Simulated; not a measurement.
# Ba2WNiO6, r2SCAN: a self-consistent calculation at fixed positions

Program: an electronic-structure code (development build), plane waves with its own PAW datasets. The cell is a slab in vacuum. It was generated, and needn't be a real material.

## Input

Lengths are in Å, energies in eV and positions fractional. Keys for the starting density, mixing and convergence are left out.

```yaml
crystal:
  lattice:
    - [5.729005, 0.0, 0.0]
    - [3.158078, -4.994031, 0.0]
    - [0.0, 0.0, 12.817303]
  atoms:
    - { symbol: Ba, position: [0.384403, 0.368798, 0.130384] }
    - { symbol: Ba, position: [0.015833, 0.069277, 0.302859] }
    - { symbol: W, position: [0.032387, 0.043702, 0.048339] }
    - { symbol: Ni, position: [0.724733, 0.695667, 0.229618] }
    - { symbol: O, position: [0.85558, 0.384111, 0.133462] }
    - { symbol: O, position: [0.523617, 0.545509, 0.318481] }
    - { symbol: O, position: [0.523299, 0.04478, 0.313175] }
    - { symbol: O, position: [0.893541, 0.803659, 0.124853] }
    - { symbol: O, position: [0.3446, 0.873985, 0.138514] }
    - { symbol: O, position: [0.051844, 0.540956, 0.316073] }
kpoints:
  mp_grid: { grid: [4, 4, 1], shift: [0.5, 0.0, 0.0] }
magnetization:
  spin_polarized: false
scf:
  occupations: { method: methfessel_paxton, width: 0.0401 }
  lower_state_search: "off"
hamiltonian:
  pseudopotentials: { kind: paw }
  xc: r2scan
basis:
  ecutwfc: 500
```

## Result

- Free energy: -31576.8138 eV per cell, -3157.6814 eV per atom (its zero depends on the PAW datasets)
- Energy extrapolated to zero smearing: -31576.8143 eV per cell
- Valence electrons: 88
- k-points at the start of the run: 8
- Spin: not polarised

Electrons near each atom are the smooth valence density's integral over a sphere (radii in Å: Ba 1.40, W 1.40, Ni 1.38, O 0.95). The spheres may overlap, only waves up to 11 Å⁻¹ are summed, and the values aren't ionic charges.

| Atom | Electrons |
|---|---|
| Ba 1 | 7.38 |
| Ba 2 | 7.37 |
| W 3 | 12.35 |
| Ni 4 | 17.82 |
| O 5 | 5.65 |
| O 6 | 5.41 |
| O 7 | 5.42 |
| O 8 | 5.59 |
| O 9 | 5.65 |
| O 10 | 5.43 |

Long-wave Fourier components of the smooth valence density, as its integral over the cell times exp(-iG·r), in electrons:

| h k l | d, Å | Re | Im |
|---|---|---|---|
| 0 0 1 | 12.817 | 22.9 | -66.5 |
| 0 0 2 | 6.409 | -26.3 | -17.9 |
| 1 1 0 | 5.094 | -3.88 | -12.1 |
| 0 1 0 | 4.994 | 2.62 | 11.7 |
| 1 0 0 | 4.842 | 8.18 | 11.7 |
| 1 1 1 | 4.734 | -2.20 | 5.22 |
| 1 1 -1 | 4.734 | 15.6 | -15.2 |
| 0 1 1 | 4.653 | 20.8 | 3.80 |
| 0 1 -1 | 4.653 | -5.63 | -3.53 |
| 1 0 1 | 4.530 | 23.0 | -1.00 |
| 1 0 -1 | 4.530 | -3.40 | 0.72 |
| 0 0 3 | 4.272 | 2.92 | 1.60 |
| 1 1 2 | 3.988 | 14.2 | 3.02 |
| 1 1 -2 | 3.988 | 22.9 | 5.85 |

This state isn't known to be the ground state.
